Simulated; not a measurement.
# BPd3Pr, PBE: a self-consistent calculation at fixed positions

Program: an electronic-structure code (development build), plane waves with its own PAW datasets. The cell is a known structure type with other elements put in, at an estimated volume. It was generated, and needn't be a real material.

## Input

Lengths are in Å, energies in eV and positions fractional. Keys for the starting density, mixing and convergence are left out.

```yaml
crystal:
  lattice:
    - [4.26695, 0.0, 0.0]
    - [0.0, 4.26695, 0.0]
    - [0.0, 0.0, 4.26695]
  atoms:
    - { symbol: B, position: [0.5, 0.5, 0.5] }
    - { symbol: Pd, position: [0.0, 0.5, 0.5] }
    - { symbol: Pd, position: [0.5, 0.0, 0.5] }
    - { symbol: Pd, position: [0.5, 0.5, 0.0] }
    - { symbol: Pr, position: [0.0, 0.0, 0.0] }
kpoints:
  mp_grid: { grid: [4, 4, 4], shift: [0.0, 0.0, 0.0] }
magnetization:
  spin_polarized: false
scf:
  occupations: { method: gaussian, width: 0.1548 }
  lower_state_search: "off"
hamiltonian:
  pseudopotentials: { kind: paw }
  xc: pbe
basis:
  ecutwfc: 420
```

## Result

- Free energy: -28010.7724 eV per cell, -5602.1545 eV per atom (its zero depends on the PAW datasets)
- Energy extrapolated to zero smearing: -28010.6693 eV per cell
- Valence electrons: 70
- k-points at the start of the run: 10
- Spin: not polarised

Electrons near each atom are the smooth valence density's integral over a sphere (radii in Å: B 1.15, Pd 1.40, Pr 1.40). The spheres may overlap, only waves up to 11 Å⁻¹ are summed, and the values aren't ionic charges.

| Atom | Electrons |
|---|---|
| B 1 | 3.16 |
| Pd 2 | 17.56 |
| Pd 3 | 17.56 |
| Pd 4 | 17.56 |
| Pr 5 | 10.51 |

Long-wave Fourier components of the smooth valence density, as its integral over the cell times exp(-iG·r), in electrons:

| h k l | d, Å | Re | Im |
|---|---|---|---|
| 0 0 1 | 4.267 | -8.14 | 0.00 |
| 0 1 0 | 4.267 | -8.14 | 0.00 |
| 1 0 0 | 4.267 | -8.14 | 0.00 |
| 0 1 1 | 3.017 | -4.73 | 0.00 |
| 0 1 -1 | 3.017 | -4.73 | 0.00 |
| 1 0 1 | 3.017 | -4.73 | 0.00 |
| 1 0 -1 | 3.017 | -4.73 | 0.00 |
| 1 1 0 | 3.017 | -4.73 | 0.00 |
| 1 -1 0 | 3.017 | -4.73 | 0.00 |
| 1 1 1 | 2.463 | 32.1 | 0.00 |
| 1 1 -1 | 2.463 | 32.1 | 0.00 |
| 1 -1 1 | 2.463 | 32.1 | 0.00 |
| 1 -1 -1 | 2.463 | 32.1 | 0.00 |
| 0 0 2 | 2.134 | 27.7 | 0.00 |

This state isn't known to be the ground state.
